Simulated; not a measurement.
# S3TeSb2Co4, a composed functional: a self-consistent calculation at fixed positions

Program: an electronic-structure code (development build), plane waves with its own PAW datasets. The cell is a crystal's, with a point defect. It was generated, and needn't be a real material.

## Input

Lengths are in Å, energies in eV and positions fractional. Keys for the starting density, mixing and convergence are left out.

```yaml
crystal:
  lattice:
    - [0.086762, 7.714383, -0.136661]
    - [3.844847, 0.043381, 0.03192]
    - [1.88884, 2.068609, -6.615171]
  atoms:
    - { symbol: S, position: [0.180546, 0.375244, 0.305056] }
    - { symbol: S, position: [0.673426, 0.339033, 0.290112] }
    - { symbol: Te, position: [0.331105, 0.659783, 0.699146] }
    - { symbol: S, position: [0.838427, 0.64475, 0.69434] }
    - { symbol: Sb, position: [0.990534, 0.992837, 0.003781] }
    - { symbol: Sb, position: [0.51451, 0.007686, 0.006207] }
    - { symbol: Co, position: [0.370263, 0.288577, 0.484395] }
    - { symbol: Co, position: [0.894335, 0.276747, 0.483107] }
    - { symbol: Co, position: [0.134912, 0.735971, 0.508214] }
    - { symbol: Co, position: [0.634195, 0.763016, 0.50943] }
kpoints:
  mp_grid: { grid: [3, 5, 3], shift: [0.5, 0.0, 0.0] }
magnetization:
  spin_polarized: false
scf:
  occupations: { method: fermi_dirac }
  lower_state_search: "off"
hamiltonian:
  pseudopotentials: { kind: paw }
  xc:
    exchange: { pbe: { weight: 1.0, kappa: 1.067, mu: 0.1777 } }
    correlation: pbesol
basis:
  ecutwfc: 420
```

## Result

- Free energy: -43032.6489 eV per cell, -4303.2649 eV per atom (its zero depends on the PAW datasets)
- Energy extrapolated to zero smearing: -43032.4465 eV per cell
- Valence electrons: 132
- k-points at the start of the run: 23
- Spin: not polarised

Electrons near each atom are the smooth valence density's integral over a sphere (radii in Å: S 1.32, Te 1.40, Sb 1.40, Co 1.39). The spheres may overlap, only waves up to 11 Å⁻¹ are summed, and the values aren't ionic charges.

| Atom | Electrons |
|---|---|
| S 1 | 5.51 |
| S 2 | 5.29 |
| Te 3 | 14.48 |
| S 4 | 5.37 |
| Sb 5 | 12.79 |
| Sb 6 | 12.80 |
| Co 7 | 17.14 |
| Co 8 | 16.78 |
| Co 9 | 17.10 |
| Co 10 | 16.84 |

Long-wave Fourier components of the smooth valence density, as its integral over the cell times exp(-iG·r), in electrons:

| h k l | d, Å | Re | Im |
|---|---|---|---|
| 1 0 0 | 7.329 | -2.87 | -8.05 |
| 0 0 1 | 6.593 | -46.0 | 6.15 |
| 1 0 1 | 5.902 | 6.94 | 2.67 |
| 1 0 -1 | 4.282 | -6.98 | 9.39 |
| 2 0 1 | 3.736 | 11.8 | -6.72 |
| 0 1 0 | 3.707 | 2.36 | 7.12 |
| 0 1 1 | 3.673 | 9.21 | -6.49 |
| 2 0 0 | 3.664 | 7.90 | 6.05 |
| 1 1 1 | 3.442 | 0.88 | 7.52 |
| 1 0 2 | 3.434 | 1.46 | 7.86 |
| 1 -1 0 | 3.394 | -4.11 | 11.2 |
| 0 0 2 | 3.297 | 55.7 | -3.48 |
| 1 1 0 | 3.228 | 4.92 | 4.41 |
| 1 -1 -1 | 3.145 | 6.37 | -2.65 |

This state isn't known to be the ground state.
